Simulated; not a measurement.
# N8C4Pb4, r2SCAN: a self-consistent calculation at fixed positions

Program: an electronic-structure code (development build), plane waves with its own PAW datasets. The cell is a slab in vacuum. It was generated, and needn't be a real material.

## Input

Lengths are in Å, energies in eV and positions fractional. Keys for the starting density, mixing and convergence are left out.

```yaml
crystal:
  lattice:
    - [11.726983, 0.0, 0.0]
    - [-0.15625, -5.588118, 0.0]
    - [0.0, 0.0, 19.25303553]
  atoms:
    - { symbol: "N", position: [0.137294, 0.423241, 0.55229324] }
    - { symbol: "N", position: [0.854759, 0.561253, 0.44690631] }
    - { symbol: "N", position: [0.640919, 0.074177, 0.44992073] }
    - { symbol: "N", position: [0.349974, 0.922005, 0.55244078] }
    - { symbol: C, position: [0.096458, 0.619097, 0.54979437] }
    - { symbol: C, position: [0.89523, 0.372776, 0.44541648] }
    - { symbol: C, position: [0.599847, 0.875844, 0.44523163] }
    - { symbol: C, position: [0.390901, 0.117291, 0.54896339] }
    - { symbol: Pb, position: [0.134599, 0.108183, 0.45413075] }
    - { symbol: Pb, position: [0.858266, 0.886421, 0.5565253] }
    - { symbol: Pb, position: [0.629166, 0.386628, 0.55851118] }
    - { symbol: Pb, position: [0.359464, 0.609013, 0.45327178] }
    - { symbol: "N", position: [0.052927, 0.816788, 0.54703772] }
    - { symbol: "N", position: [0.937641, 0.171493, 0.44330596] }
    - { symbol: "N", position: [0.558349, 0.670739, 0.44148882] }
    - { symbol: "N", position: [0.434176, 0.319387, 0.54829267] }
kpoints:
  mp_grid: { grid: [2, 3, 1], shift: [0.0, 0.5, 0.0] }
magnetization:
  spin_polarized: false
scf:
  occupations: { method: fermi_dirac }
  lower_state_search: "off"
hamiltonian:
  pseudopotentials: { kind: paw }
  xc: r2scan
efield:
  axis: 3
  dipole_correction: true
basis:
  ecutwfc: 500
```

## Result

- Free energy: -51761.3988 eV per cell, -3235.0874 eV per atom (its zero depends on the PAW datasets)
- Energy extrapolated to zero smearing: -51761.3925 eV per cell
- Valence electrons: 112
- k-points at the start of the run: 4
- Spin: not polarised

Electrons near each atom are the smooth valence density's integral over a sphere (radii in Å: N 1.02, C 1.06, Pb 1.40). The spheres may overlap, only waves up to 11 Å⁻¹ are summed, and the values aren't ionic charges.

| Atom | Electrons |
|---|---|
| N 1 | 5.26 |
| N 2 | 5.32 |
| N 3 | 5.25 |
| N 4 | 5.32 |
| C 5 | 5.28 |
| C 6 | 5.40 |
| C 7 | 5.30 |
| C 8 | 5.41 |
| Pb 9 | 11.79 |
| Pb 10 | 11.76 |
| Pb 11 | 11.77 |
| Pb 12 | 11.79 |
| N 13 | 5.30 |
| N 14 | 5.23 |
| N 15 | 5.24 |
| N 16 | 5.31 |

Long-wave Fourier components of the smooth valence density, as the integral over the cell of the density times exp(-iG·r), in electrons:

| h k l | d, Å | Re | Im |
|---|---|---|---|
| 0 0 1 | 19.253 | -104 | 0.96 |
| 1 0 0 | 11.722 | 0.03 | -0.20 |
| 1 0 1 | 10.012 | -1.92 | 0.56 |
| 1 0 -1 | 10.012 | 1.72 | 0.91 |
| 0 0 2 | 9.627 | 83.6 | -1.52 |
| 1 0 2 | 7.439 | 3.37 | -1.82 |
| 1 0 -2 | 7.439 | -2.80 | -2.39 |
| 0 0 3 | 6.418 | -54.4 | 1.44 |
| 2 0 0 | 5.861 | 6.22 | 0.32 |
| 1 0 3 | 5.629 | -4.01 | 3.50 |
| 1 0 -3 | 5.629 | 2.99 | 4.11 |
| 2 0 1 | 5.607 | -5.67 | -0.85 |
| 2 0 -1 | 5.607 | -6.03 | 0.22 |
| 0 1 0 | 5.588 | -0.19 | -0.26 |

This state isn't known to be the ground state.
